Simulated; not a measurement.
# CoMn, PBE: a self-consistent calculation at fixed positions

Program: an electronic-structure code (development build), plane waves with its own PAW datasets. The cell is a known structure type with other elements put in, at an estimated volume. It was generated, and needn't be a real material.

## Input

Lengths are in Å, energies in eV and positions fractional. Keys for the starting density, mixing and convergence are left out.

```yaml
crystal:
  lattice:
    - [2.88891439, 0.0, 0.0]
    - [0.0, 2.88891439, 0.0]
    - [0.0, 0.0, 2.88891439]
  atoms:
    - { symbol: Co, position: [0.0, 0.0, 0.0], spin: 2.25, spin_axis: [0.0, 0.0, 1.0] }
    - { symbol: Mn, position: [0.5, 0.5, 0.5], spin: 3.38, spin_axis: [1.0, 0.0, 0.0] }
kpoints:
  mp_grid: { grid: [6, 6, 6], shift: [0.0, 0.0, 0.0] }
magnetization:
  noncollinear: true
  spin_orbit: false
scf:
  occupations: { method: fermi_dirac, width: 0.0318 }
hamiltonian:
  pseudopotentials: { kind: paw }
  xc: pbe
basis:
  ecutwfc: 420
```

## Result

The moments were held by a constraint that the input above leaves out: spin_locking {"lock_directions": true}.

- Free energy: -9024.7111 eV per cell, -4512.3556 eV per atom (its zero depends on the PAW datasets)
- Energy extrapolated to zero smearing: -9024.7068 eV per cell
- Valence electrons: 32
- k-points at the start of the run: 20
- Spin: spinor wavefunctions
- Total spin moment of the cell: about (3.2, 0.0, 1.1) μB

Electrons near each atom are the smooth valence density's integral over a sphere (radii in Å: Co 1.39, Mn 1.40). The spheres may overlap, only waves up to 11 Å⁻¹ are summed, and the values aren't ionic charges. The spin moments are the program's own, under a smooth weight round each atom that overlaps its neighbours', so an atom can show some of a neighbour's spin and they needn't add up to the total.

| Atom | Electrons | Spin moment (x, y, z), μB |
|---|---|---|
| Co 1 | 16.81 | 0.10, 0.00, 1.14 |
| Mn 2 | 14.61 | 2.96, 0.00, 0.01 |

Long-wave Fourier components of the smooth valence density, as its integral over the cell times exp(-iG·r), in electrons:

| h k l | d, Å | Re | Im |
|---|---|---|---|
| 0 0 1 | 2.889 | 2.21 | 0.00 |
| 0 1 0 | 2.889 | 2.21 | 0.00 |
| 1 0 0 | 2.889 | 2.21 | 0.00 |
| 0 1 1 | 2.043 | 17.3 | 0.00 |
| 0 1 -1 | 2.043 | 17.3 | 0.00 |
| 1 0 1 | 2.043 | 17.3 | 0.00 |
| 1 0 -1 | 2.043 | 17.3 | 0.00 |
| 1 1 0 | 2.043 | 17.3 | 0.00 |
| 1 -1 0 | 2.043 | 17.3 | 0.00 |
| 1 1 1 | 1.668 | 1.92 | 0.00 |
| 1 1 -1 | 1.668 | 1.92 | 0.00 |
| 1 -1 1 | 1.668 | 1.92 | 0.00 |
| 1 -1 -1 | 1.668 | 1.92 | 0.00 |
| 0 0 2 | 1.444 | 11.6 | 0.00 |
